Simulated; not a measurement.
# Ga2Pr, HSE06: a self-consistent calculation at fixed positions

Program: an electronic-structure code (development build), plane waves with its own PAW datasets. The cell matches entry 1523114 of the Crystallography Open Database, at 0.969 times its volume per atom.

## Input

Lengths are in Å, energies in eV and positions fractional. Keys for the starting density, mixing and convergence are left out.

```yaml
crystal:
  lattice:
    - [4.23465507, 0.0, 0.0]
    - [-2.11732754, 3.66732013, 0.0]
    - [0.0, 0.0, 4.2405915]
  atoms:
    - { symbol: Ga, position: [0.3333, 0.6667, 0.5] }
    - { symbol: Ga, position: [0.6666, 0.3333, 0.5] }
    - { symbol: Pr, position: [0.0, 0.0, 0.0], spin: 2.0 }
kpoints:
  mp_grid: { grid: [3, 3, 3], shift: [0, 0, 0] }
magnetization:
  spin_polarized: true
scf:
  occupations: { method: fermi_dirac }
hamiltonian:
  pseudopotentials: { kind: paw }
  xc: hse06
basis:
  ecutwfc: 420
```

## Result

The hybrid ran on the mesh above. Its free energy and density were then corrected to a 5×5×4 mesh, by adding the change that a PBE run showed between the two meshes.

- Free energy: -14506.7944 eV per cell, -4835.5981 eV per atom (its zero depends on the PAW datasets)
- Valence electrons: 39
- k-points at the start of the run: 8
- Spin: collinear
- Total spin moment of the cell: about 2.7 μB

Electrons near each atom are the smooth valence density's integral over a sphere (radii in Å: Ga 1.40, Pr 1.40). The spheres may overlap, only waves up to 11 Å⁻¹ are summed, and the values aren't ionic charges. The spin moments are the program's own, from other spheres that don't overlap.

| Atom | Electrons | Spin moment, μB |
|---|---|---|
| Ga 1 | 12.33 | 0.02 |
| Ga 2 | 12.33 | 0.02 |
| Pr 3 | 10.34 | 2.21 |

Long-wave Fourier components of the smooth valence density, as its integral over the cell times exp(-iG·r), in electrons:

| h k l | d, Å | Re | Im |
|---|---|---|---|
| 0 0 1 | 4.241 | -13.1 | 0.00 |
| 0 1 0 | 3.667 | -3.02 | 0.00 |
| 1 0 0 | 3.667 | -3.03 | 0.00 |
| 1 -1 0 | 3.667 | -3.03 | 0.00 |
| 0 1 1 | 2.774 | 13.6 | 0.00 |
| 0 1 -1 | 2.774 | 13.6 | 0.00 |
| 1 0 1 | 2.774 | 13.6 | 0.00 |
| 1 0 -1 | 2.774 | 13.6 | 0.00 |
| 1 -1 1 | 2.774 | 13.6 | 0.00 |
| 1 -1 -1 | 2.774 | 13.6 | 0.00 |
| 0 0 2 | 2.120 | 17.3 | 0.00 |
| 1 1 0 | 2.117 | 17.2 | 0.00 |
| 1 -2 0 | 2.117 | 17.2 | 0.00 |
| 2 -1 0 | 2.117 | 17.2 | 0.01 |

This state isn't known to be the ground state. A hybrid can settle in a wrong state on a partly filled d or f shell, so these values are doubtful.
